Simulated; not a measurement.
# O10La3Mn2, a composed functional: a self-consistent calculation at fixed positions

Program: an electronic-structure code (development build), plane waves with its own PAW datasets. The cell is a known structure type with other elements put in, then strained and with its atoms displaced. It was generated, and needn't be a real material.

## Input

Lengths are in Å, energies in eV and positions fractional. Keys for the starting density, mixing and convergence are left out.

```yaml
crystal:
  lattice:
    - [3.796886, 3.818176, -0.043048]
    - [3.962806, -3.984835, 0.019954]
    - [3.020478, -0.013008, -6.446985]
  atoms:
    - { symbol: O, position: [0.625729, 0.655, 0.533066] }
    - { symbol: O, position: [0.326554, 0.355962, 0.468222] }
    - { symbol: O, position: [0.906129, 0.925238, 0.718603] }
    - { symbol: O, position: [0.098541, 0.097491, 0.283111] }
    - { symbol: La, position: [0.269717, 0.758339, 0.494268] }
    - { symbol: La, position: [0.752961, 0.289996, 0.499071] }
    - { symbol: O, position: [0.409846, 0.857366, 0.765835] }
    - { symbol: O, position: [0.129674, 0.591221, 0.231941] }
    - { symbol: O, position: [0.560763, 0.138047, 0.250321] }
    - { symbol: O, position: [0.841233, 0.371106, 0.821706] }
    - { symbol: La, position: [0.030544, 0.946858, 0.018365] }
    - { symbol: Mn, position: [0.627317, 0.665205, 0.779053], spin: 4.5 }
    - { symbol: Mn, position: [0.378965, 0.349524, 0.182994], spin: 4.5 }
    - { symbol: O, position: [0.66089, 0.689121, 0.058682] }
    - { symbol: O, position: [0.368058, 0.385161, 0.901797] }
kpoints:
  mp_grid: { grid: [4, 4, 3], shift: [0.5, 0.5, 0.5] }
magnetization:
  spin_polarized: true
scf:
  occupations: { method: fermi_dirac, width: 0.1059 }
hamiltonian:
  pseudopotentials: { kind: paw }
  xc:
    exchange: { pbe: { weight: 1.0, kappa: 1.289, mu: 0.2226 } }
    correlation: pbesol
basis:
  ecutwfc: 420
```

## Result

- Free energy: -32341.7661 eV per cell, -2156.1177 eV per atom (its zero depends on the PAW datasets)
- Energy extrapolated to zero smearing: -32341.6240 eV per cell
- Valence electrons: 123
- k-points at the start of the run: 24
- Spin: collinear
- Total spin moment of the cell: about 3.0 μB

Electrons near each atom are the smooth valence density's integral over a sphere (radii in Å: O 0.95, La 1.40, Mn 1.40). The spheres may overlap, only waves up to 11 Å⁻¹ are summed, and the values aren't ionic charges. The spin moments are the program's own, from other spheres that don't overlap.

| Atom | Electrons | Spin moment, μB |
|---|---|---|
| O 1 | 5.87 | 0.04 |
| O 2 | 5.65 | -0.11 |
| O 3 | 5.65 | -0.07 |
| O 4 | 5.71 | 0.01 |
| La 5 | 8.46 | 0.01 |
| La 6 | 8.29 | 0.01 |
| O 7 | 5.84 | 0.04 |
| O 8 | 5.68 | -0.09 |
| O 9 | 5.79 | -0.01 |
| O 10 | 5.48 | -0.46 |
| La 11 | 8.24 | 0.01 |
| Mn 12 | 16.64 | 1.58 |
| Mn 13 | 16.23 | 1.54 |
| O 14 | 5.56 | -0.13 |
| O 15 | 5.60 | -0.17 |

Long-wave Fourier components of the smooth valence density, as its integral over the cell times exp(-iG·r), in electrons:

| h k l | d, Å | Re | Im |
|---|---|---|---|
| 0 0 1 | 6.437 | -0.42 | 0.34 |
| 0 1 0 | 5.336 | -13.2 | 3.53 |
| 1 0 0 | 5.099 | -18.5 | -1.82 |
| 0 1 1 | 4.940 | -23.5 | 0.31 |
| 1 0 1 | 4.822 | -21.8 | -2.82 |
| 1 -1 0 | 3.898 | 27.3 | 0.25 |
| 1 1 1 | 3.845 | 22.1 | 7.36 |
| 0 1 -1 | 3.591 | 22.0 | 0.59 |
| 1 1 0 | 3.506 | 7.17 | -1.26 |
| 1 0 -1 | 3.489 | 22.2 | 2.90 |
| 1 -1 1 | 3.359 | 6.81 | -1.12 |
| 1 -1 -1 | 3.311 | 20.6 | -4.23 |
| 0 1 2 | 3.243 | 1.15 | -0.32 |
| 1 0 2 | 3.230 | 3.83 | 1.42 |

This state isn't known to be the ground state.
